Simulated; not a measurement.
# La4Co4Al2C2, PBE: a self-consistent calculation at fixed positions

Program: an electronic-structure code (development build), plane waves with its own PAW datasets. The cell is strained, with displaced atoms. It was generated, and needn't be a real material.

## Input

Lengths are in Å, energies in eV and positions fractional. Keys for the starting density, mixing and convergence are left out.

```yaml
crystal:
  lattice:
    - [-2.138532, 3.099079, 4.588458]
    - [6.295423, 3.075034, 4.549325]
    - [2.120958, 3.083115, -4.585807]
  atoms:
    - { symbol: La, position: [0.831674, 0.344071, 0.805712] }
    - { symbol: La, position: [0.352102, 0.846504, 0.824654] }
    - { symbol: La, position: [0.696195, 0.137085, 0.209012] }
    - { symbol: La, position: [0.145119, 0.6543, 0.174015] }
    - { symbol: Co, position: [0.323725, 0.994383, 0.307452] }
    - { symbol: Co, position: [0.76844, 0.493019, 0.247628] }
    - { symbol: Co, position: [0.687606, 0.990108, 0.688249] }
    - { symbol: Co, position: [0.19076, 0.501409, 0.680662] }
    - { symbol: Al, position: [0.265543, 0.225154, 0.5105] }
    - { symbol: Al, position: [0.763768, 0.744714, 0.518869] }
    - { symbol: C, position: [0.003721, 0.002193, 0.00718] }
    - { symbol: C, position: [0.491373, 0.511233, 0.983381] }
kpoints:
  mp_grid: { grid: [4, 3, 4], shift: [0.0, 0.5, 0.0] }
magnetization:
  spin_polarized: false
scf:
  occupations: { method: fermi_dirac }
  lower_state_search: "off"
hamiltonian:
  pseudopotentials: { kind: paw }
  xc: pbe
basis:
  ecutwfc: 420
```

## Result

- Free energy: -47084.9085 eV per cell, -3923.7424 eV per atom (its zero depends on the PAW datasets)
- Energy extrapolated to zero smearing: -47084.7543 eV per cell
- Valence electrons: 126
- k-points at the start of the run: 26
- Spin: not polarised

Electrons near each atom are the smooth valence density's integral over a sphere (radii in Å: La 1.40, Co 1.39, Al 1.40, C 1.06). The spheres may overlap, only waves up to 11 Å⁻¹ are summed, and the values aren't ionic charges.

| Atom | Electrons |
|---|---|
| La 1 | 8.22 |
| La 2 | 8.26 |
| La 3 | 8.25 |
| La 4 | 8.22 |
| Co 5 | 17.10 |
| Co 6 | 17.34 |
| Co 7 | 17.06 |
| Co 8 | 16.92 |
| Al 9 | 2.30 |
| Al 10 | 2.31 |
| C 11 | 3.69 |
| C 12 | 4.08 |

Long-wave Fourier components of the smooth valence density, as its integral over the cell times exp(-iG·r), in electrons:

| h k l | d, Å | Re | Im |
|---|---|---|---|
| 0 1 0 | 7.633 | 1.21 | 1.78 |
| 1 1 0 | 5.125 | -4.62 | -1.49 |
| 0 0 1 | 5.121 | -2.90 | -1.19 |
| 1 0 -1 | 4.966 | 0.13 | 2.51 |
| 1 0 0 | 4.831 | -4.03 | 2.70 |
| 0 1 1 | 4.804 | -6.19 | 1.22 |
| 1 1 -1 | 4.577 | 49.9 | -2.65 |
| 0 1 -1 | 3.856 | -3.90 | 1.26 |
| 1 2 0 | 3.846 | -7.38 | -1.30 |
| 1 -1 -1 | 3.844 | 49.1 | -5.04 |
| 0 2 0 | 3.817 | 52.6 | 2.43 |
| 1 -1 0 | 3.493 | -30.8 | 1.41 |
| 0 2 1 | 3.474 | -27.5 | -3.12 |
| 1 2 -1 | 3.348 | -0.56 | 3.51 |

This state isn't known to be the ground state.
